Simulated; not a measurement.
# Cl16Be8Br, r2SCAN: a self-consistent calculation at fixed positions

Program: an electronic-structure code (development build), plane waves with its own PAW datasets. The cell is a crystal's, with a point defect. It was generated, and needn't be a real material.

## Input

Lengths are in Å, energies in eV and positions fractional. Keys for the starting density, mixing and convergence are left out.

```yaml
crystal:
  lattice:
    - [-2.870697, -5.042251, 8.055008]
    - [8.116161, -5.004567, -2.828579]
    - [2.70965, 5.098248, 2.665745]
  atoms:
    - { symbol: Cl, position: [0.446228, 0.031933, 0.725003] }
    - { symbol: Cl, position: [0.44329, 0.539038, 0.237166] }
    - { symbol: Cl, position: [0.936965, 0.03222, 0.191995] }
    - { symbol: Cl, position: [0.931458, 0.537515, 0.709302] }
    - { symbol: Cl, position: [0.057176, 0.434408, 0.290565] }
    - { symbol: Cl, position: [0.031779, 0.918732, 0.718032] }
    - { symbol: Cl, position: [0.548435, 0.43517, 0.766076] }
    - { symbol: Cl, position: [0.531399, 0.943248, 0.276938] }
    - { symbol: Cl, position: [0.30459, 0.191122, 0.292086] }
    - { symbol: Cl, position: [0.314444, 0.665679, 0.743364] }
    - { symbol: Cl, position: [0.818622, 0.153723, 0.781461] }
    - { symbol: Cl, position: [0.80762, 0.629072, 0.25353] }
    - { symbol: Cl, position: [0.204454, 0.347262, 0.761385] }
    - { symbol: Cl, position: [0.196593, 0.834506, 0.243709] }
    - { symbol: Cl, position: [0.719433, 0.363917, 0.296839] }
    - { symbol: Cl, position: [0.697447, 0.84604, 0.79206] }
    - { symbol: Be, position: [0.124222, 0.001813, 0.119459] }
    - { symbol: Be, position: [0.136927, 0.486179, 0.618706] }
    - { symbol: Be, position: [0.596776, 0.974569, 0.605512] }
    - { symbol: Be, position: [0.613676, 0.512176, 0.131989] }
    - { symbol: Be, position: [0.371862, 0.018596, 0.364298] }
    - { symbol: Be, position: [0.374844, 0.518297, 0.870028] }
    - { symbol: Be, position: [0.858051, 0.010142, 0.869448] }
    - { symbol: Be, position: [0.876913, 0.486292, 0.364217] }
    - { symbol: Br, position: [0.432633, 0.284343, 0.003345] }
kpoints:
  mp_grid: { grid: [2, 2, 3], shift: [0.0, 0.0, 0.5] }
magnetization:
  spin_polarized: false
scf:
  occupations: { method: cold, width: 0.0622 }
  lower_state_search: "off"
hamiltonian:
  pseudopotentials: { kind: paw }
  xc: r2scan
basis:
  ecutwfc: 500
```

## Result

- Free energy: -20905.7632 eV per cell, -836.2305 eV per atom (its zero depends on the PAW datasets)
- Energy extrapolated to zero smearing: -20905.7566 eV per cell
- Valence electrons: 135
- k-points at the start of the run: 8
- Spin: not polarised

Electrons near each atom are the smooth valence density's integral over a sphere (radii in Å: Cl 1.28, Be 1.31, Br 1.40). The spheres may overlap, only waves up to 11 Å⁻¹ are summed, and the values aren't ionic charges.

| Atom | Electrons |
|---|---|
| Cl 1 | 6.32 |
| Cl 2 | 6.32 |
| Cl 3 | 6.31 |
| Cl 4 | 6.25 |
| Cl 5 | 6.31 |
| Cl 6 | 6.17 |
| Cl 7 | 6.22 |
| Cl 8 | 6.32 |
| Cl 9 | 6.25 |
| Cl 10 | 6.31 |
| Cl 11 | 6.39 |
| Cl 12 | 6.42 |
| Cl 13 | 6.38 |
| Cl 14 | 6.24 |
| Cl 15 | 6.49 |
| Cl 16 | 6.32 |
| Be 17 | 1.74 |
| Be 18 | 2.30 |
| Be 19 | 2.22 |
| Be 20 | 2.35 |
| Be 21 | 2.17 |
| Be 22 | 2.29 |
| Be 23 | 3.15 |
| Be 24 | 3.43 |
| Br 25 | 6.22 |

Long-wave Fourier components of the smooth valence density, as its integral over the cell times exp(-iG·r), in electrons:

| h k l | d, Å | Re | Im |
|---|---|---|---|
| 0 1 0 | 9.474 | -4.24 | -5.81 |
| 1 0 0 | 9.429 | -5.55 | -2.25 |
| 1 -1 0 | 7.732 | 3.58 | -4.04 |
| 0 0 1 | 6.084 | 2.28 | 0.28 |
| 1 1 0 | 5.971 | -1.49 | 4.76 |
| 1 0 -1 | 5.771 | -3.90 | 1.02 |
| 0 1 -1 | 5.737 | 3.42 | -6.69 |
| 1 1 -1 | 5.060 | 24.5 | 6.60 |
| 1 -1 -1 | 4.806 | 25.2 | 1.75 |
| 1 -1 1 | 4.757 | -0.53 | 1.90 |
| 1 -2 0 | 4.741 | 0.85 | 9.00 |
| 0 2 0 | 4.737 | 21.4 | 10.1 |
| 2 -1 0 | 4.724 | -1.22 | 0.79 |
| 2 0 0 | 4.715 | 3.96 | 11.2 |

This state isn't known to be the ground state.
